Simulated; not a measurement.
# Rb4P6, PBE: a self-consistent calculation at fixed positions

Program: an electronic-structure code (development build), plane waves with its own PAW datasets. The cell is a slab in vacuum. It was generated, and needn't be a real material.

## Input

Lengths are in Å, energies in eV and positions fractional. Keys for the starting density, mixing and convergence are left out.

```yaml
crystal:
  lattice:
    - [8.753569, 0.0, 0.0]
    - [2.408449, -6.270373, 0.0]
    - [0.0, 0.0, 21.52894296]
  atoms:
    - { symbol: Rb, position: [0.242116, 0.110934, 0.56387959] }
    - { symbol: Rb, position: [0.093618, 0.636405, 0.44186102] }
    - { symbol: Rb, position: [0.75889, 0.103609, 0.57727368] }
    - { symbol: Rb, position: [0.577452, 0.697158, 0.43595311] }
    - { symbol: P, position: [0.197844, 0.115456, 0.39481734] }
    - { symbol: P, position: [0.93783, 0.231377, 0.44136238] }
    - { symbol: P, position: [0.15822, 0.651226, 0.60518266] }
    - { symbol: P, position: [0.386766, 0.552947, 0.5664094] }
    - { symbol: P, position: [0.574511, 0.65831, 0.60145558] }
    - { symbol: P, position: [0.752967, 0.125982, 0.4020761] }
kpoints:
  mp_grid: { grid: [3, 3, 1], shift: [0.0, 0.5, 0.0] }
magnetization:
  spin_polarized: false
scf:
  occupations: { method: fermi_dirac, width: 0.0202 }
  lower_state_search: "off"
hamiltonian:
  pseudopotentials: { kind: paw }
  xc: pbe
efield:
  axis: 3
  dipole_correction: true
basis:
  ecutwfc: 420
```

## Result

- Free energy: -17603.2312 eV per cell, -1760.3231 eV per atom (its zero depends on the PAW datasets)
- Energy extrapolated to zero smearing: -17603.2165 eV per cell
- Valence electrons: 66
- k-points at the start of the run: 5
- Spin: not polarised

Electrons near each atom are the smooth valence density's integral over a sphere (radii in Å: Rb 1.40, P 1.39). The spheres may overlap, only waves up to 11 Å⁻¹ are summed, and the values aren't ionic charges.

| Atom | Electrons |
|---|---|
| Rb 1 | 7.46 |
| Rb 2 | 7.45 |
| Rb 3 | 7.44 |
| Rb 4 | 7.44 |
| P 5 | 4.15 |
| P 6 | 4.45 |
| P 7 | 4.48 |
| P 8 | 4.75 |
| P 9 | 4.35 |
| P 10 | 4.29 |

Long-wave Fourier components of the smooth valence density, as its integral over the cell times exp(-iG·r), in electrons:

| h k l | d, Å | Re | Im |
|---|---|---|---|
| 0 0 1 | 21.529 | -57.0 | 1.24 |
| 0 0 2 | 10.764 | 34.1 | -1.68 |
| 1 0 0 | 8.171 | 1.16 | -3.49 |
| 1 0 1 | 7.640 | 0.98 | -0.83 |
| 1 0 -1 | 7.640 | -3.24 | 6.96 |
| 0 0 3 | 7.176 | -7.02 | 0.97 |
| 1 0 2 | 6.509 | -2.58 | 4.28 |
| 1 0 -2 | 6.509 | 4.74 | -8.47 |
| 0 1 0 | 6.270 | 2.07 | 1.72 |
| 1 1 0 | 6.153 | 7.20 | -3.50 |
| 0 1 1 | 6.020 | -2.63 | -2.29 |
| 0 1 -1 | 6.020 | -0.41 | -0.77 |
| 1 1 1 | 5.916 | -8.80 | 5.51 |
| 1 1 -1 | 5.916 | -3.11 | 0.73 |

This state isn't known to be the ground state.
